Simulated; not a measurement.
# Gd2Ir4, PBE: a self-consistent calculation at fixed positions

Program: an electronic-structure code (development build), plane waves with its own PAW datasets. The cell is a known structure type with other elements put in, at an estimated volume. It was generated, and needn't be a real material.

## Input

Lengths are in Å, energies in eV and positions fractional. Keys for the starting density, mixing and convergence are left out.

```yaml
crystal:
  lattice:
    - [0.0, 3.90286338, 3.90286338]
    - [3.90286338, 0.0, 3.90286338]
    - [3.90286338, 3.90286338, 0.0]
  atoms:
    - { symbol: Gd, position: [0.0, 0.0, 0.0], spin: 7.0 }
    - { symbol: Gd, position: [0.25, 0.25, 0.25], spin: 7.0 }
    - { symbol: Ir, position: [0.625, 0.625, 0.625], spin: 1.0 }
    - { symbol: Ir, position: [0.125, 0.625, 0.625], spin: 1.0 }
    - { symbol: Ir, position: [0.625, 0.625, 0.125], spin: 1.0 }
    - { symbol: Ir, position: [0.625, 0.125, 0.625], spin: 1.0 }
kpoints:
  mp_grid: { grid: [4, 4, 4], shift: [0.0, 0.0, 0.0] }
magnetization:
  spin_polarized: true
scf:
  occupations: { method: fermi_dirac }
hamiltonian:
  pseudopotentials: { kind: paw }
  xc: pbe
basis:
  ecutwfc: 420
```

## Result

- Free energy: -66410.0460 eV per cell, -11068.3410 eV per atom (its zero depends on the PAW datasets)
- Energy extrapolated to zero smearing: -66409.9668 eV per cell
- Valence electrons: 104
- k-points at the start of the run: 8
- Spin: collinear
- Total spin moment of the cell: about 13.9 μB

Electrons near each atom are the smooth valence density's integral over a sphere (radii in Å: Gd 1.40, Ir 1.40). The spheres may overlap, only waves up to 11 Å⁻¹ are summed, and the values aren't ionic charges. The spin moments are the program's own, from other spheres that don't overlap.

| Atom | Electrons | Spin moment, μB |
|---|---|---|
| Gd 1 | 15.72 | 6.99 |
| Gd 2 | 15.72 | 6.99 |
| Ir 3 | 15.92 | -0.08 |
| Ir 4 | 15.92 | -0.08 |
| Ir 5 | 15.92 | -0.08 |
| Ir 6 | 15.92 | -0.08 |

Long-wave Fourier components of the smooth valence density, as its integral over the cell times exp(-iG·r), in electrons:

| h k l | d, Å | Re | Im |
|---|---|---|---|
| 0 0 1 | 4.507 | -5.14 | 5.14 |
| 0 1 0 | 4.507 | -5.14 | 5.14 |
| 1 0 0 | 4.507 | -5.14 | 5.14 |
| 1 1 1 | 4.507 | -5.14 | -5.14 |
| 0 1 -1 | 2.760 | 19.1 | 0.00 |
| 1 0 -1 | 2.760 | 19.1 | 0.00 |
| 1 1 2 | 2.760 | 19.1 | 0.00 |
| 1 -1 0 | 2.760 | 19.1 | 0.00 |
| 1 2 1 | 2.760 | 19.1 | 0.00 |
| 2 1 1 | 2.760 | 19.1 | 0.00 |
| 0 1 2 | 2.353 | 18.6 | 18.6 |
| 0 2 1 | 2.353 | 18.6 | 18.6 |
| 1 0 2 | 2.353 | 18.6 | 18.6 |
| 1 1 -1 | 2.353 | 18.6 | -18.6 |

This state isn't known to be the ground state.
